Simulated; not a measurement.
# ZrTi3C4, r2SCAN: a self-consistent calculation at fixed positions

Program: an electronic-structure code (development build), plane waves with its own PAW datasets. The cell is a crystal's, with a point defect. It was generated, and needn't be a real material.

## Input

Lengths are in Å, energies in eV and positions fractional. Keys for the starting density, mixing and convergence are left out.

```yaml
crystal:
  lattice:
    - [-4.34507, 0.03027, -0.022253]
    - [0.022253, -0.01309, 4.38827]
    - [2.153392, 4.341301, 2.192171]
  atoms:
    - { symbol: Zr, position: [0.998215, 0.980774, 0.026387] }
    - { symbol: Ti, position: [0.581451, 0.555147, 0.994322] }
    - { symbol: Ti, position: [0.750604, 0.708827, 0.515419] }
    - { symbol: Ti, position: [0.178067, 0.215371, 0.499228] }
    - { symbol: C, position: [0.7466, 0.268234, 0.476572] }
    - { symbol: C, position: [0.180694, 0.780504, 0.476972] }
    - { symbol: C, position: [0.040975, 0.511078, 0.015084] }
    - { symbol: C, position: [0.466932, 0.999, 0.002893] }
kpoints:
  mp_grid: { grid: [5, 5, 4], shift: [0.5, 0.0, 0.0] }
magnetization:
  spin_polarized: false
scf:
  occupations: { method: fermi_dirac }
  lower_state_search: "off"
hamiltonian:
  pseudopotentials: { kind: paw }
  xc: r2scan
basis:
  ecutwfc: 500
```

## Result

- Free energy: -12717.4153 eV per cell, -1589.6769 eV per atom (its zero depends on the PAW datasets)
- Energy extrapolated to zero smearing: -12717.3981 eV per cell
- Valence electrons: 64
- k-points at the start of the run: 51
- Spin: not polarised

Electrons near each atom are the smooth valence density's integral over a sphere (radii in Å: Zr 1.40, Ti 1.40, C 1.06). The spheres may overlap, only waves up to 11 Å⁻¹ are summed, and the values aren't ionic charges.

| Atom | Electrons |
|---|---|
| Zr 1 | 10.98 |
| Ti 2 | 11.68 |
| Ti 3 | 11.59 |
| Ti 4 | 11.89 |
| C 5 | 4.04 |
| C 6 | 4.15 |
| C 7 | 4.06 |
| C 8 | 4.00 |

Long-wave Fourier components of the smooth valence density, as its integral over the cell times exp(-iG·r), in electrons:

| h k l | d, Å | Re | Im |
|---|---|---|---|
| 0 0 1 | 4.363 | -0.87 | -1.54 |
| 0 1 0 | 3.929 | -0.60 | 4.04 |
| 0 1 1 | 3.911 | -1.29 | 2.74 |
| 1 0 0 | 3.911 | 5.26 | 4.11 |
| 1 0 -1 | 3.868 | -4.06 | 3.82 |
| 1 -1 -1 | 3.103 | -1.35 | -0.76 |
| 1 1 0 | 3.072 | -1.96 | -10.8 |
| 1 -1 0 | 2.546 | 15.7 | -3.30 |
| 1 1 1 | 2.518 | 12.4 | -0.30 |
| 1 -1 -2 | 2.512 | 15.3 | -0.29 |
| 1 1 -1 | 2.505 | 11.4 | 2.82 |
| 1 0 1 | 2.433 | -5.04 | 0.24 |
| 0 1 -1 | 2.431 | -0.64 | 3.84 |
| 0 1 2 | 2.418 | -0.28 | 1.31 |

This state isn't known to be the ground state.
